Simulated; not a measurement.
# BaCo2Ge2O8, PBE: a self-consistent calculation at fixed positions

Program: an electronic-structure code (development build), plane waves with its own PAW datasets. The cell is a known structure type with other elements put in, then strained and with its atoms displaced. It was generated, and needn't be a real material.

## Input

Lengths are in Å, energies in eV and positions fractional. Keys for the starting density, mixing and convergence are left out.

```yaml
crystal:
  lattice:
    - [4.992657, -0.000118, -0.001947]
    - [-2.496431, 4.324261, 0.001039]
    - [-0.002977, -2.882681, 7.810318]
  atoms:
    - { symbol: Ba, position: [0.985571, 0.994274, 0.008466] }
    - { symbol: Co, position: [0.170831, 0.312228, 0.488147] }
    - { symbol: Co, position: [0.812403, 0.637469, 0.482577] }
    - { symbol: Ge, position: [0.409174, 0.827636, 0.272976] }
    - { symbol: Ge, position: [0.590286, 0.134426, 0.72907] }
    - { symbol: O, position: [0.325177, 0.690839, 0.055897] }
    - { symbol: O, position: [0.652252, 0.297539, 0.938411] }
    - { symbol: O, position: [0.134224, 0.587525, 0.361627] }
    - { symbol: O, position: [0.799493, 0.923586, 0.354663] }
    - { symbol: O, position: [0.428536, 0.214132, 0.337163] }
    - { symbol: O, position: [0.861116, 0.416081, 0.6571] }
    - { symbol: O, position: [0.235536, 0.108842, 0.670872] }
    - { symbol: O, position: [0.568252, 0.814268, 0.661675] }
kpoints:
  mp_grid: { grid: [4, 5, 3], shift: [0.0, 0.5, 0.0] }
magnetization:
  spin_polarized: false
scf:
  occupations: { method: fermi_dirac }
  lower_state_search: "off"
hamiltonian:
  pseudopotentials: { kind: paw }
  xc: pbe
basis:
  ecutwfc: 420
```

## Result

- Free energy: -29326.7043 eV per cell, -2255.9003 eV per atom (its zero depends on the PAW datasets)
- Energy extrapolated to zero smearing: -29326.6656 eV per cell
- Valence electrons: 120
- k-points at the start of the run: 31
- Spin: not polarised

Electrons near each atom are the smooth valence density's integral over a sphere (radii in Å: Ba 1.40, Co 1.39, Ge 1.40, O 0.95). The spheres may overlap, only waves up to 11 Å⁻¹ are summed, and the values aren't ionic charges.

| Atom | Electrons |
|---|---|
| Ba 1 | 7.31 |
| Co 2 | 16.82 |
| Co 3 | 16.59 |
| Ge 4 | 15.23 |
| Ge 5 | 16.99 |
| O 6 | 5.70 |
| O 7 | 5.76 |
| O 8 | 5.82 |
| O 9 | 5.70 |
| O 10 | 5.71 |
| O 11 | 5.74 |
| O 12 | 5.63 |
| O 13 | 6.01 |

Long-wave Fourier components of the smooth valence density, as its integral over the cell times exp(-iG·r), in electrons:

| h k l | d, Å | Re | Im |
|---|---|---|---|
| 0 0 1 | 7.810 | -35.5 | -2.13 |
| 1 -1 0 | 4.253 | -7.45 | 0.63 |
| 0 1 -1 | 4.252 | -8.38 | -1.57 |
| 1 0 0 | 4.252 | -7.01 | 0.54 |
| 1 0 -1 | 4.057 | 6.26 | 1.83 |
| 0 1 0 | 4.057 | 2.55 | -1.84 |
| 1 -1 1 | 4.056 | -1.59 | -2.79 |
| 0 0 2 | 3.905 | 7.77 | 5.88 |
| 1 -1 -1 | 3.480 | -22.0 | 3.96 |
| 0 1 -2 | 3.479 | -24.9 | 1.87 |
| 1 0 1 | 3.478 | -24.6 | -3.01 |
| 1 0 -2 | 3.179 | 29.6 | -1.29 |
| 0 1 1 | 3.178 | 31.2 | 5.09 |
| 1 -1 2 | 3.177 | 32.8 | 1.28 |

This state isn't known to be the ground state.
